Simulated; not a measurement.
# Pr2Cs2Cd2Se6, PBE: a self-consistent calculation at fixed positions

Program: an electronic-structure code (development build), plane waves with its own PAW datasets. The cell is strained, with displaced atoms. It was generated, and needn't be a real material.

## Input

Lengths are in Å, energies in eV and positions fractional. Keys for the starting density, mixing and convergence are left out.

```yaml
crystal:
  lattice:
    - [4.342971, -0.125797, -0.054166]
    - [2.398885, -8.012327, -0.057952]
    - [0.141124, -0.044491, -11.178596]
  atoms:
    - { symbol: Pr, position: [0.992357, 0.004831, 0.004441] }
    - { symbol: Pr, position: [0.009809, 0.012113, 0.494511] }
    - { symbol: Cs, position: [0.757659, 0.518335, 0.75227] }
    - { symbol: Cs, position: [0.234202, 0.483217, 0.249861] }
    - { symbol: Cd, position: [0.470623, 0.067283, 0.747234] }
    - { symbol: Cd, position: [0.539139, 0.920204, 0.247645] }
    - { symbol: Se, position: [0.092462, 0.86828, 0.753951] }
    - { symbol: Se, position: [0.933457, 0.125615, 0.247554] }
    - { symbol: Se, position: [0.37538, 0.250026, 0.959159] }
    - { symbol: Se, position: [0.640216, 0.743865, 0.447804] }
    - { symbol: Se, position: [0.638236, 0.752481, 0.057263] }
    - { symbol: Se, position: [0.359121, 0.232686, 0.554512] }
kpoints:
  mp_grid: { grid: [5, 3, 2], shift: [0.5, 0.0, 0.0] }
magnetization:
  spin_polarized: false
scf:
  occupations: { method: fermi_dirac }
  lower_state_search: "off"
hamiltonian:
  pseudopotentials: { kind: paw }
  xc: pbe
basis:
  ecutwfc: 420
```

## Result

- Free energy: -74548.7898 eV per cell, -6212.3992 eV per atom (its zero depends on the PAW datasets)
- Energy extrapolated to zero smearing: -74548.2586 eV per cell
- Valence electrons: 180
- k-points at the start of the run: 16
- Spin: not polarised

Electrons near each atom are the smooth valence density's integral over a sphere (radii in Å: Pr 1.40, Cs 1.40, Cd 1.40, Se 1.40). The spheres may overlap, only waves up to 11 Å⁻¹ are summed, and the values aren't ionic charges.

| Atom | Electrons |
|---|---|
| Pr 1 | 10.39 |
| Pr 2 | 10.40 |
| Cs 3 | 6.69 |
| Cs 4 | 6.69 |
| Cd 5 | 18.80 |
| Cd 6 | 18.84 |
| Se 7 | 15.08 |
| Se 8 | 15.12 |
| Se 9 | 15.01 |
| Se 10 | 15.01 |
| Se 11 | 15.07 |
| Se 12 | 15.13 |

Long-wave Fourier components of the smooth valence density, as its integral over the cell times exp(-iG·r), in electrons:

| h k l | d, Å | Re | Im |
|---|---|---|---|
| 0 0 1 | 11.176 | 0.94 | -2.09 |
| 0 1 0 | 7.939 | 63.0 | 0.72 |
| 0 1 1 | 6.493 | 11.5 | 0.44 |
| 0 1 -1 | 6.452 | -12.4 | -0.04 |
| 0 0 2 | 5.588 | -10.9 | -3.26 |
| 0 1 2 | 4.584 | -21.2 | -5.99 |
| 0 1 -2 | 4.555 | -17.3 | -1.56 |
| 1 1 0 | 4.246 | -32.0 | -3.42 |
| 1 0 0 | 4.124 | -25.8 | -0.28 |
| 1 1 1 | 4.004 | -14.7 | 4.51 |
| 0 2 0 | 3.970 | -8.67 | -3.63 |
| 1 1 -1 | 3.935 | 18.2 | 2.89 |
| 1 0 1 | 3.896 | 21.1 | -0.06 |
| 1 0 -1 | 3.842 | -22.3 | 2.68 |

This state isn't known to be the ground state.
